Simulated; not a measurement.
# YbZn, a composed functional: a self-consistent calculation at fixed positions

Program: an electronic-structure code (development build), plane waves with its own PAW datasets. The cell is a known structure type with other elements put in, at an estimated volume. It was generated, and needn't be a real material.

## Input

Lengths are in Å, energies in eV and positions fractional. Keys for the starting density, mixing and convergence are left out.

```yaml
crystal:
  lattice:
    - [3.521242, 0.0, 0.0]
    - [0.0, 3.521242, 0.0]
    - [0.0, 0.0, 3.521242]
  atoms:
    - { symbol: Yb, position: [0.0, 0.0, 0.0] }
    - { symbol: Zn, position: [0.5, 0.5, 0.5] }
kpoints:
  mp_grid: { grid: [5, 5, 5], shift: [0.0, 0.0, 0.0] }
magnetization:
  spin_polarized: false
scf:
  occupations: { method: fermi_dirac }
  lower_state_search: "off"
hamiltonian:
  pseudopotentials: { kind: paw }
  xc: { exchange: pbe, correlation: pbe }
basis:
  ecutwfc: 420
```

## Result

- Free energy: -17114.7408 eV per cell, -8557.3704 eV per atom (its zero depends on the PAW datasets)
- Energy extrapolated to zero smearing: -17114.6948 eV per cell
- Valence electrons: 36
- k-points at the start of the run: 10
- Spin: not polarised

Electrons near each atom are the smooth valence density's integral over a sphere (radii in Å: Yb 1.40, Zn 1.40). The spheres may overlap, only waves up to 11 Å⁻¹ are summed, and the values aren't ionic charges.

| Atom | Electrons |
|---|---|
| Yb 1 | 22.13 |
| Zn 2 | 11.31 |

Long-wave Fourier components of the smooth valence density, as its integral over the cell times exp(-iG·r), in electrons:

| h k l | d, Å | Re | Im |
|---|---|---|---|
| 0 0 1 | 3.521 | 8.70 | 0.00 |
| 0 1 0 | 3.521 | 8.70 | 0.00 |
| 1 0 0 | 3.521 | 8.70 | 0.00 |
| 0 1 1 | 2.490 | 22.0 | 0.00 |
| 0 1 -1 | 2.490 | 22.0 | 0.00 |
| 1 0 1 | 2.490 | 22.0 | 0.00 |
| 1 0 -1 | 2.490 | 22.0 | 0.00 |
| 1 1 0 | 2.490 | 22.0 | 0.00 |
| 1 -1 0 | 2.490 | 22.0 | 0.00 |
| 1 1 1 | 2.033 | 5.81 | 0.00 |
| 1 1 -1 | 2.033 | 5.81 | 0.00 |
| 1 -1 1 | 2.033 | 5.81 | 0.00 |
| 1 -1 -1 | 2.033 | 5.81 | 0.00 |
| 0 0 2 | 1.761 | 15.9 | 0.00 |

This state isn't known to be the ground state.
